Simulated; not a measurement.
# B2N3Ce3NiCo, PBE: a self-consistent calculation at fixed positions

Program: an electronic-structure code (development build), plane waves with its own PAW datasets. The cell is a crystal's, with a point defect. It was generated, and needn't be a real material.

## Input

Lengths are in Å, energies in eV and positions fractional. Keys for the starting density, mixing and convergence are left out.

```yaml
crystal:
  lattice:
    - [-0.02705, 3.611289, -0.001561]
    - [3.63704, -0.02705, 0.054987]
    - [1.649301, 1.796541, -9.913029]
  atoms:
    - { symbol: B, position: [0.192918, 0.200258, 0.609289] }
    - { symbol: B, position: [0.822394, 0.814686, 0.402447] }
    - { symbol: "N", position: [0.158585, 0.116026, 0.764694] }
    - { symbol: "N", position: [0.911431, 0.923424, 0.233561] }
    - { symbol: Ce, position: [0.410458, 0.356762, 0.255495] }
    - { symbol: Ce, position: [0.624071, 0.634028, 0.737376] }
    - { symbol: "N", position: [0.511051, 0.514263, 0.99883] }
    - { symbol: Ce, position: [0.968461, 0.966605, 0.993436] }
    - { symbol: Ni, position: [0.229268, 0.728037, 0.505361] }
    - { symbol: Co, position: [0.723088, 0.261976, 0.516167] }
kpoints:
  mp_grid: { grid: [5, 5, 2], shift: [0.5, 0.0, 0.0] }
magnetization:
  spin_polarized: false
scf:
  occupations: { method: fermi_dirac, width: 0.0592 }
  lower_state_search: "off"
hamiltonian:
  pseudopotentials: { kind: paw }
  xc: pbe
total_charge: 2
basis:
  ecutwfc: 420
```

## Result

- Free energy: -32197.1838 eV per cell, -3219.7184 eV per atom (its zero depends on the PAW datasets)
- Energy extrapolated to zero smearing: -32197.1109 eV per cell
- Valence electrons: 90
- k-points at the start of the run: 26
- Spin: not polarised

Electrons near each atom are the smooth valence density's integral over a sphere (radii in Å: B 1.15, N 1.02, Ce 1.40, Ni 1.38, Co 1.39). The spheres may overlap, only waves up to 11 Å⁻¹ are summed, and the values aren't ionic charges.

| Atom | Electrons |
|---|---|
| B 1 | 3.33 |
| B 2 | 2.98 |
| N 3 | 4.93 |
| N 4 | 4.82 |
| Ce 5 | 9.22 |
| Ce 6 | 9.28 |
| N 7 | 4.70 |
| Ce 8 | 9.31 |
| Ni 9 | 18.15 |
| Co 10 | 17.16 |

Long-wave Fourier components of the smooth valence density, as its integral over the cell times exp(-iG·r), in electrons:

| h k l | d, Å | Re | Im |
|---|---|---|---|
| 0 0 1 | 9.936 | -22.9 | 2.89 |
| 0 0 2 | 4.968 | 19.9 | -4.32 |
| 0 1 0 | 3.596 | -1.26 | 1.41 |
| 0 1 1 | 3.557 | 3.12 | -0.44 |
| 1 0 1 | 3.553 | 1.15 | 1.84 |
| 1 0 0 | 3.553 | -0.98 | 0.08 |
| 0 0 3 | 3.312 | -17.0 | 6.13 |
| 0 1 -1 | 3.229 | 5.67 | 0.99 |
| 1 0 2 | 3.171 | 4.80 | 1.18 |
| 1 0 -1 | 3.170 | 2.19 | 2.52 |
| 0 1 2 | 3.146 | -3.52 | 4.54 |
| 0 1 -2 | 2.725 | 0.10 | 2.42 |
| 1 0 3 | 2.673 | -1.43 | 3.03 |
| 1 0 -2 | 2.672 | 0.86 | -0.37 |

This state isn't known to be the ground state.
